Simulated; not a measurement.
# Ba2MnSe2O6, PBE +U: a self-consistent calculation at fixed positions

Program: an electronic-structure code (development build), plane waves with its own PAW datasets. The cell is a known structure type with other elements put in, then strained and with its atoms displaced. It was generated, and needn't be a real material.

## Input

Lengths are in Å, energies in eV and positions fractional. Keys for the starting density, mixing and convergence are left out.

```yaml
crystal:
  lattice:
    - [2.76344, 4.757765, -0.082763]
    - [-2.991815, 4.889617, -0.229444]
    - [0.238671, -3.415543, 6.437125]
  atoms:
    - { symbol: Ba, position: [0.182689, 0.198398, 0.564248] }
    - { symbol: Ba, position: [0.793224, 0.782033, 0.410292] }
    - { symbol: Mn, position: [0.991531, 0.022394, 0.994082], spin: 4.5 }
    - { symbol: Se, position: [0.63925, 0.627026, 0.876725] }
    - { symbol: Se, position: [0.361544, 0.359054, 0.099591] }
    - { symbol: O, position: [0.757853, 0.300517, 0.765389] }
    - { symbol: O, position: [0.727608, 0.753086, 0.765103] }
    - { symbol: O, position: [0.272339, 0.76956, 0.78452] }
    - { symbol: O, position: [0.289135, 0.699186, 0.239363] }
    - { symbol: O, position: [0.736223, 0.239703, 0.225002] }
    - { symbol: O, position: [0.268652, 0.217437, 0.236125] }
kpoints:
  mp_grid: { grid: [4, 4, 3], shift: [0.0, 0.0, 0.0] }
magnetization:
  spin_polarized: true
scf:
  occupations: { method: tetrahedron }
hamiltonian:
  pseudopotentials: { kind: paw }
  xc: pbe
  hubbard:
    projectors: all-electron-ortho-atomic
    sites: [{ species: Mn, l: d, u_eff: 2.98 }]
basis:
  ecutwfc: 420
```

## Result

- Free energy: -30137.9564 eV per cell, -2739.8142 eV per atom (its zero depends on the PAW datasets)
- Valence electrons: 103
- k-points at the start of the run: 26
- Spin: collinear
- Total spin moment of the cell: about 4.6 μB

Electrons near each atom are the smooth valence density's integral over a sphere (radii in Å: Ba 1.40, Mn 1.40, Se 1.40, O 0.95). The spheres may overlap, only waves up to 11 Å⁻¹ are summed, and the values aren't ionic charges. The spin moments are the program's own, from other spheres that don't overlap.

| Atom | Electrons | Spin moment, μB |
|---|---|---|
| Ba 1 | 7.42 | -0.01 |
| Ba 2 | 7.39 | -0.01 |
| Mn 3 | 14.01 | 4.10 |
| Se 4 | 17.62 | 0.00 |
| Se 5 | 16.38 | -0.02 |
| O 6 | 5.92 | 0.01 |
| O 7 | 5.88 | 0.01 |
| O 8 | 5.75 | 0.01 |
| O 9 | 5.78 | 0.00 |
| O 10 | 5.71 | 0.01 |
| O 11 | 5.69 | 0.00 |

Eigenvalues of the Hubbard occupation matrices (spin up; spin down):

- Mn 3 3d: 0.99 0.99 0.99 1.00 1.00; 0.03 0.03 0.04 0.07 0.11

Long-wave Fourier components of the smooth valence density, as its integral over the cell times exp(-iG·r), in electrons:

| h k l | d, Å | Re | Im |
|---|---|---|---|
| 0 0 1 | 6.318 | 26.2 | 0.84 |
| 0 1 0 | 4.775 | -3.16 | -2.38 |
| 1 1 -1 | 4.736 | -4.48 | -0.45 |
| 1 0 0 | 4.701 | -3.95 | 1.07 |
| 0 1 -1 | 4.590 | 14.1 | -1.21 |
| 1 0 -1 | 4.293 | 13.8 | -1.03 |
| 1 1 0 | 4.187 | 9.26 | -5.54 |
| 1 1 -2 | 3.486 | -21.7 | 2.85 |
| 1 0 1 | 3.403 | -20.2 | 0.46 |
| 0 1 1 | 3.327 | -19.3 | -3.99 |
| 0 0 2 | 3.159 | -8.06 | 2.92 |
| 0 1 -2 | 3.144 | 35.0 | -4.24 |
| 1 0 -2 | 2.970 | 32.6 | -2.97 |
| 1 1 1 | 2.892 | 32.0 | 1.39 |

This state isn't known to be the ground state.
